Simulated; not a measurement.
# Mg2Si, PBE: a self-consistent calculation at fixed positions

Program: an electronic-structure code (development build), plane waves with its own PAW datasets. The cell matches entry 1537740 of the Crystallography Open Database, at 0.989 times its volume per atom.

## Input

Lengths are in Å, energies in eV and positions fractional. Keys for the starting density, mixing and convergence are left out.

```yaml
crystal:
  lattice:
    - [0.0, 3.163595, 3.163595]
    - [3.163595, 0.0, 3.163595]
    - [3.163595, 3.163595, 0.0]
  atoms:
    - { symbol: Mg, position: [0.25, 0.25, 0.25] }
    - { symbol: Mg, position: [0.75, 0.75, 0.75] }
    - { symbol: Si, position: [0.0, 0.0, 0.0] }
kpoints:
  mp_grid: { grid: [5, 5, 5], shift: [0.0, 0.0, 0.0] }
magnetization:
  spin_polarized: false
scf:
  occupations: { method: fermi_dirac, width: 0.0161 }
  lower_state_search: "off"
hamiltonian:
  pseudopotentials: { kind: paw }
  xc: pbe
basis:
  ecutwfc: 420
```

## Result

- Free energy: -4483.8332 eV per cell, -1494.6111 eV per atom (its zero depends on the PAW datasets)
- Energy extrapolated to zero smearing: -4483.8332 eV per cell
- Valence electrons: 24
- k-points at the start of the run: 10
- Spin: not polarised

Electrons near each atom are the smooth valence density's integral over a sphere (radii in Å: Mg 1.40, Si 1.40). The spheres may overlap, only waves up to 11 Å⁻¹ are summed, and the values aren't ionic charges.

| Atom | Electrons |
|---|---|
| Mg 1 | 8.98 |
| Mg 2 | 8.98 |
| Si 3 | 3.38 |

Long-wave Fourier components of the smooth valence density, as its integral over the cell times exp(-iG·r), in electrons:

| h k l | d, Å | Re | Im |
|---|---|---|---|
| 0 0 1 | 3.653 | 1.82 | 0.00 |
| 0 1 0 | 3.653 | 1.82 | 0.00 |
| 1 0 0 | 3.653 | 1.82 | 0.00 |
| 1 1 1 | 3.653 | 1.82 | 0.00 |
| 0 1 1 | 3.164 | -13.2 | 0.00 |
| 1 0 1 | 3.164 | -13.2 | 0.00 |
| 1 1 0 | 3.164 | -13.2 | 0.00 |
| 1 1 2 | 2.237 | 12.4 | 0.00 |
| 1 2 1 | 2.237 | 12.4 | 0.00 |
| 1 -1 0 | 2.237 | 12.4 | 0.00 |
| 2 1 1 | 2.237 | 12.4 | 0.00 |
| 0 1 -1 | 2.237 | 12.4 | 0.00 |
| 1 0 -1 | 2.237 | 12.4 | 0.00 |
| 1 2 0 | 1.908 | -0.15 | 0.00 |

This state isn't known to be the ground state.
